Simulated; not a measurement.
# KRhRb2F6, a composed functional: a self-consistent calculation at fixed positions

Program: an electronic-structure code (development build), plane waves with its own PAW datasets. The cell is a known structure type with other elements put in, at an estimated volume. It was generated, and needn't be a real material.

## Input

Lengths are in Å, energies in eV and positions fractional. Keys for the starting density, mixing and convergence are left out.

```yaml
crystal:
  lattice:
    - [0.0, 4.354798, 4.354798]
    - [4.354798, 0.0, 4.354798]
    - [4.354798, 4.354798, 0.0]
  atoms:
    - { symbol: K, position: [0.5, 0.5, 0.5] }
    - { symbol: Rh, position: [0.0, 0.0, 0.0] }
    - { symbol: Rb, position: [0.25, 0.25, 0.25] }
    - { symbol: Rb, position: [0.75, 0.75, 0.75] }
    - { symbol: F, position: [0.766, 0.234, 0.234] }
    - { symbol: F, position: [0.234, 0.766, 0.234] }
    - { symbol: F, position: [0.234, 0.766, 0.766] }
    - { symbol: F, position: [0.766, 0.234, 0.766] }
    - { symbol: F, position: [0.234, 0.234, 0.766] }
    - { symbol: F, position: [0.766, 0.766, 0.234] }
kpoints:
  mp_grid: { grid: [2, 2, 2], shift: [0, 0, 0] }
magnetization:
  spin_polarized: false
scf:
  occupations: { method: fermi_dirac }
hamiltonian:
  pseudopotentials: { kind: paw }
  xc:
    exchange: pbe
    correlation: pbe
    exx: [{ coeff: 0.382, omega: 0.58 }, { coeff: 0.04 }]
basis:
  ecutwfc: 420
```

## Result

The hybrid ran on the mesh above. Its free energy and density were then corrected to a 4×4×4 mesh, by adding the change that a PBE run showed between the two meshes.

- Free energy: -19341.4586 eV per cell, -1934.1459 eV per atom (its zero depends on the PAW datasets)
- Valence electrons: 86
- k-points at the start of the run: 3
- Spin: not polarised

Electrons near each atom are the smooth valence density's integral over a sphere (radii in Å: K 1.40, Rh 1.40, Rb 1.40, F 0.96). The spheres may overlap, only waves up to 11 Å⁻¹ are summed, and the values aren't ionic charges.

| Atom | Electrons |
|---|---|
| K 1 | 8.09 |
| Rh 2 | 16.25 |
| Rb 3 | 7.45 |
| Rb 4 | 7.45 |
| F 5 | 6.75 |
| F 6 | 6.75 |
| F 7 | 6.75 |
| F 8 | 6.75 |
| F 9 | 6.75 |
| F 10 | 6.75 |

Long-wave Fourier components of the smooth valence density, as its integral over the cell times exp(-iG·r), in electrons:

| h k l | d, Å | Re | Im |
|---|---|---|---|
| 0 0 1 | 5.029 | 10.8 | 0.00 |
| 0 1 0 | 5.029 | 10.8 | 0.00 |
| 1 0 0 | 5.029 | 10.8 | 0.00 |
| 1 1 1 | 5.029 | 10.8 | 0.00 |
| 0 1 1 | 4.355 | 20.8 | 0.00 |
| 1 0 1 | 4.355 | 20.8 | 0.00 |
| 1 1 0 | 4.355 | 20.8 | 0.00 |
| 1 2 1 | 3.079 | 13.7 | 0.00 |
| 2 1 1 | 3.079 | 13.7 | 0.00 |
| 0 1 -1 | 3.079 | 13.7 | 0.00 |
| 1 0 -1 | 3.079 | 13.7 | 0.00 |
| 1 1 2 | 3.079 | 13.7 | 0.00 |
| 1 -1 0 | 3.079 | 13.7 | 0.00 |
| 0 1 2 | 2.626 | 3.88 | 0.00 |

This state isn't known to be the ground state.
